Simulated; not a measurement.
# PtTi, a composed functional: a self-consistent calculation at fixed positions

Program: an electronic-structure code (development build), plane waves with its own PAW datasets. The cell matches entry 1523470 of the Crystallography Open Database, at 0.962 times its volume per atom.

## Input

Lengths are in Å, energies in eV and positions fractional. Keys for the starting density, mixing and convergence are left out.

```yaml
crystal:
  lattice:
    - [3.15140483, 0.0, 0.0]
    - [0.0, 3.15140483, 0.0]
    - [0.0, 0.0, 3.15140483]
  atoms:
    - { symbol: Pt, position: [0.0, 0.0, 0.0] }
    - { symbol: Ti, position: [0.5, 0.5, 0.5], spin: 1.0 }
kpoints:
  mp_grid: { grid: [6, 6, 6], shift: [0, 0, 0] }
magnetization:
  spin_polarized: true
scf:
  occupations: { method: fermi_dirac, width: 0.0125 }
hamiltonian:
  pseudopotentials: { kind: paw }
  xc: { exchange: pbe, correlation: pbe, exx: { coeff: 0.296 } }
basis:
  ecutwfc: 420
```

## Result

- Free energy: -15023.1602 eV per cell, -7511.5801 eV per atom (its zero depends on the PAW datasets)
- Energy extrapolated to zero smearing: -15023.1602 eV per cell
- Valence electrons: 30
- k-points at the start of the run: 20
- Spin: collinear
- Total spin moment of the cell: about 1.0 μB

Electrons near each atom are the smooth valence density's integral over a sphere (radii in Å: Pt 1.40, Ti 1.40). The spheres may overlap, only waves up to 11 Å⁻¹ are summed, and the values aren't ionic charges. The spin moments are the program's own, from other spheres that don't overlap.

| Atom | Electrons | Spin moment, μB |
|---|---|---|
| Pt 1 | 17.21 | 0.09 |
| Ti 2 | 10.91 | 0.79 |

Long-wave Fourier components of the smooth valence density, as its integral over the cell times exp(-iG·r), in electrons:

| h k l | d, Å | Re | Im |
|---|---|---|---|
| 0 0 1 | 3.151 | 3.86 | 0.00 |
| 0 1 0 | 3.151 | 3.93 | 0.00 |
| 1 0 0 | 3.151 | 3.92 | 0.00 |
| 0 1 1 | 2.228 | 13.0 | 0.00 |
| 0 1 -1 | 2.228 | 13.0 | 0.00 |
| 1 0 1 | 2.228 | 13.0 | 0.00 |
| 1 0 -1 | 2.228 | 13.0 | 0.00 |
| 1 1 0 | 2.228 | 12.9 | 0.00 |
| 1 -1 0 | 2.228 | 12.9 | 0.00 |
| 1 1 1 | 1.819 | 1.04 | 0.00 |
| 1 1 -1 | 1.819 | 1.04 | 0.00 |
| 1 -1 1 | 1.819 | 1.03 | 0.00 |
| 1 -1 -1 | 1.819 | 1.03 | 0.00 |
| 0 0 2 | 1.576 | 7.18 | 0.00 |

This state isn't known to be the ground state.
